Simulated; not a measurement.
# Gd4C4B3, PBE: a self-consistent calculation at fixed positions

Program: an electronic-structure code (development build), plane waves with its own PAW datasets. The cell is strained, with displaced atoms. It was generated, and needn't be a real material.

## Input

Lengths are in Å, energies in eV and positions fractional. Keys for the starting density, mixing and convergence are left out.

```yaml
crystal:
  lattice:
    - [3.516965, 0.010591, 0.075371]
    - [-0.004183, 3.484306, -0.117723]
    - [-1.109422, -1.039758, 11.435102]
  atoms:
    - { symbol: Gd, position: [0.16468, 0.002038, 0.347414] }
    - { symbol: Gd, position: [0.810712, 0.035539, 0.648361] }
    - { symbol: Gd, position: [0.610872, 0.431553, 0.14063] }
    - { symbol: Gd, position: [0.412445, 0.56092, 0.864387] }
    - { symbol: C, position: [0.118489, 0.930034, 0.113801] }
    - { symbol: C, position: [0.879888, 0.063801, 0.878793] }
    - { symbol: C, position: [0.709509, 0.451727, 0.340001] }
    - { symbol: C, position: [0.307756, 0.547315, 0.669359] }
    - { symbol: B, position: [0.990242, 0.986196, 0.011693] }
    - { symbol: B, position: [0.72503, 0.456138, 0.446052] }
    - { symbol: B, position: [0.254894, 0.497736, 0.536215] }
kpoints:
  mp_grid: { grid: [5, 5, 2], shift: [0.5, 0.0, 0.0] }
magnetization:
  spin_polarized: false
scf:
  occupations: { method: fermi_dirac }
  lower_state_search: "off"
hamiltonian:
  pseudopotentials: { kind: paw }
  xc: pbe
basis:
  ecutwfc: 420
```

## Result

- Free energy: -38772.8327 eV per cell, -3524.8030 eV per atom (its zero depends on the PAW datasets)
- Energy extrapolated to zero smearing: -38771.4513 eV per cell
- Valence electrons: 97
- k-points at the start of the run: 26
- Spin: not polarised

Electrons near each atom are the smooth valence density's integral over a sphere (radii in Å: Gd 1.40, C 1.06, B 1.15). The spheres may overlap, only waves up to 11 Å⁻¹ are summed, and the values aren't ionic charges.

| Atom | Electrons |
|---|---|
| Gd 1 | 16.14 |
| Gd 2 | 16.02 |
| Gd 3 | 16.14 |
| Gd 4 | 16.15 |
| C 5 | 4.27 |
| C 6 | 3.84 |
| C 7 | 4.47 |
| C 8 | 4.01 |
| B 9 | 3.99 |
| B 10 | 3.92 |
| B 11 | 3.15 |

Long-wave Fourier components of the smooth valence density, as its integral over the cell times exp(-iG·r), in electrons:

| h k l | d, Å | Re | Im |
|---|---|---|---|
| 0 0 1 | 11.415 | 1.23 | -0.87 |
| 0 0 2 | 5.707 | -10.8 | 0.26 |
| 0 0 3 | 3.805 | 4.05 | 0.28 |
| 1 0 0 | 3.508 | -4.92 | 2.45 |
| 0 1 0 | 3.459 | -0.25 | -3.58 |
| 0 1 -1 | 3.431 | -10.9 | 2.52 |
| 1 0 -1 | 3.426 | -8.90 | 2.19 |
| 1 0 1 | 3.284 | -15.6 | -2.27 |
| 0 1 1 | 3.203 | -20.5 | 1.86 |
| 0 1 -2 | 3.135 | 5.37 | 1.79 |
| 1 0 -2 | 3.095 | -19.3 | -0.54 |
| 1 0 2 | 2.892 | 22.4 | -0.28 |
| 0 0 4 | 2.854 | -40.0 | 0.02 |
| 0 1 2 | 2.808 | -7.84 | 0.00 |

This state isn't known to be the ground state.
